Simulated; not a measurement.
# S4, PBE: a self-consistent calculation at fixed positions

Program: an electronic-structure code (development build), plane waves with its own PAW datasets. The cell is a known structure type with other elements put in, at an estimated volume. It was generated, and needn't be a real material.

## Input

Lengths are in Å, energies in eV and positions fractional. Keys for the starting density, mixing and convergence are left out.

```yaml
crystal:
  lattice:
    - [2.30689, 1.573986, 0.0]
    - [2.30689, -1.573986, 0.0]
    - [0.0, 0.0, -7.246006]
  atoms:
    - { symbol: S, position: [0.194, 0.806, 0.872] }
    - { symbol: S, position: [0.306, 0.694, 0.372] }
    - { symbol: S, position: [0.806, 0.194, 0.128] }
    - { symbol: S, position: [0.694, 0.306, 0.628] }
kpoints:
  mp_grid: { grid: [7, 7, 3], shift: [0.0, 0.0, 0.5] }
magnetization:
  spin_polarized: false
scf:
  occupations: { method: methfessel_paxton, width: 0.051 }
  lower_state_search: "off"
hamiltonian:
  pseudopotentials: { kind: paw }
  xc: pbe
basis:
  ecutwfc: 420
```

## Result

- Free energy: -3603.3634 eV per cell, -900.8409 eV per atom (its zero depends on the PAW datasets)
- Energy extrapolated to zero smearing: -3603.3633 eV per cell
- Valence electrons: 24
- k-points at the start of the run: 32
- Spin: not polarised

Electrons near each atom are the smooth valence density's integral over a sphere (radii in Å: S 1.32). The spheres may overlap, only waves up to 11 Å⁻¹ are summed, and the values aren't ionic charges.

| Atom | Electrons |
|---|---|
| S 1 | 5.43 |
| S 2 | 5.43 |
| S 3 | 5.43 |
| S 4 | 5.43 |

Long-wave Fourier components of the smooth valence density, as its integral over the cell times exp(-iG·r), in electrons:

| h k l | d, Å | Re | Im |
|---|---|---|---|
| 0 0 2 | 3.623 | -0.47 | 0.00 |
| 0 1 1 | 2.447 | 1.55 | 0.00 |
| 0 1 -1 | 2.447 | 1.55 | 0.00 |
| 1 0 1 | 2.447 | 1.55 | 0.00 |
| 1 0 -1 | 2.447 | 1.55 | 0.00 |
| 1 1 0 | 2.307 | 5.31 | 0.00 |
| 0 1 2 | 2.112 | -3.87 | 0.00 |
| 0 1 -2 | 2.112 | 3.87 | 0.00 |
| 1 0 2 | 2.112 | 3.87 | 0.00 |
| 1 0 -2 | 2.112 | -3.87 | 0.00 |
| 1 1 2 | 1.946 | -0.11 | 0.00 |
| 1 1 -2 | 1.946 | -0.11 | 0.00 |
| 0 0 4 | 1.812 | -1.96 | 0.00 |
| 0 1 3 | 1.770 | -0.44 | 0.00 |

This state isn't known to be the ground state.
